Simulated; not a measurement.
# Pd2Bi4, PBE: a self-consistent calculation at fixed positions

Program: an electronic-structure code (development build), plane waves with its own PAW datasets. The cell is a known structure type with other elements put in, at an estimated volume. It was generated, and needn't be a real material.

## Input

Lengths are in Å, energies in eV and positions fractional. Keys for the starting density, mixing and convergence are left out.

```yaml
crystal:
  lattice:
    - [0.0, 0.0, 5.630433]
    - [3.649727, -3.649727, 2.815217]
    - [3.649727, 3.649727, -2.815217]
  atoms:
    - { symbol: Pd, position: [0.25, 0.0, 0.0] }
    - { symbol: Pd, position: [0.75, 0.0, 0.0] }
    - { symbol: Bi, position: [0.66, 0.5, 0.82] }
    - { symbol: Bi, position: [0.16, 0.18, 0.5] }
    - { symbol: Bi, position: [0.34, 0.5, 0.18] }
    - { symbol: Bi, position: [0.84, 0.82, 0.5] }
kpoints:
  mp_grid: { grid: [4, 4, 4], shift: [0.0, 0.5, 0.5] }
magnetization:
  spin_polarized: false
scf:
  occupations: { method: fermi_dirac }
  lower_state_search: "off"
hamiltonian:
  pseudopotentials: { kind: paw }
  xc: pbe
basis:
  ecutwfc: 420
```

## Result

- Free energy: -63532.9819 eV per cell, -10588.8303 eV per atom (its zero depends on the PAW datasets)
- Energy extrapolated to zero smearing: -63532.9182 eV per cell
- Valence electrons: 96
- k-points at the start of the run: 11
- Spin: not polarised

Electrons near each atom are the smooth valence density's integral over a sphere (radii in Å: Pd 1.40, Bi 1.40). The spheres may overlap, only waves up to 11 Å⁻¹ are summed, and the values aren't ionic charges.

| Atom | Electrons |
|---|---|
| Pd 1 | 17.21 |
| Pd 2 | 17.21 |
| Bi 3 | 12.75 |
| Bi 4 | 12.75 |
| Bi 5 | 12.75 |
| Bi 6 | 12.75 |

Long-wave Fourier components of the smooth valence density, as its integral over the cell times exp(-iG·r), in electrons:

| h k l | d, Å | Re | Im |
|---|---|---|---|
| 0 0 1 | 5.162 | 17.4 | 0.00 |
| 0 1 0 | 5.162 | 17.4 | 0.00 |
| 0 1 -1 | 3.650 | 10.6 | 0.00 |
| 0 1 1 | 3.650 | 10.6 | 0.00 |
| 1 0 1 | 2.824 | -22.5 | 0.00 |
| 1 0 -2 | 2.824 | 22.5 | 0.00 |
| 1 1 1 | 2.824 | 22.5 | 0.00 |
| 1 1 -2 | 2.824 | -22.5 | 0.00 |
| 1 2 0 | 2.824 | -22.5 | 0.00 |
| 1 2 -1 | 2.824 | 22.5 | 0.00 |
| 1 -1 0 | 2.824 | 22.5 | 0.00 |
| 1 -1 -1 | 2.824 | -22.5 | 0.00 |
| 2 1 -1 | 2.815 | 7.14 | 0.00 |
| 0 0 2 | 2.581 | 25.1 | 0.00 |

This state isn't known to be the ground state.
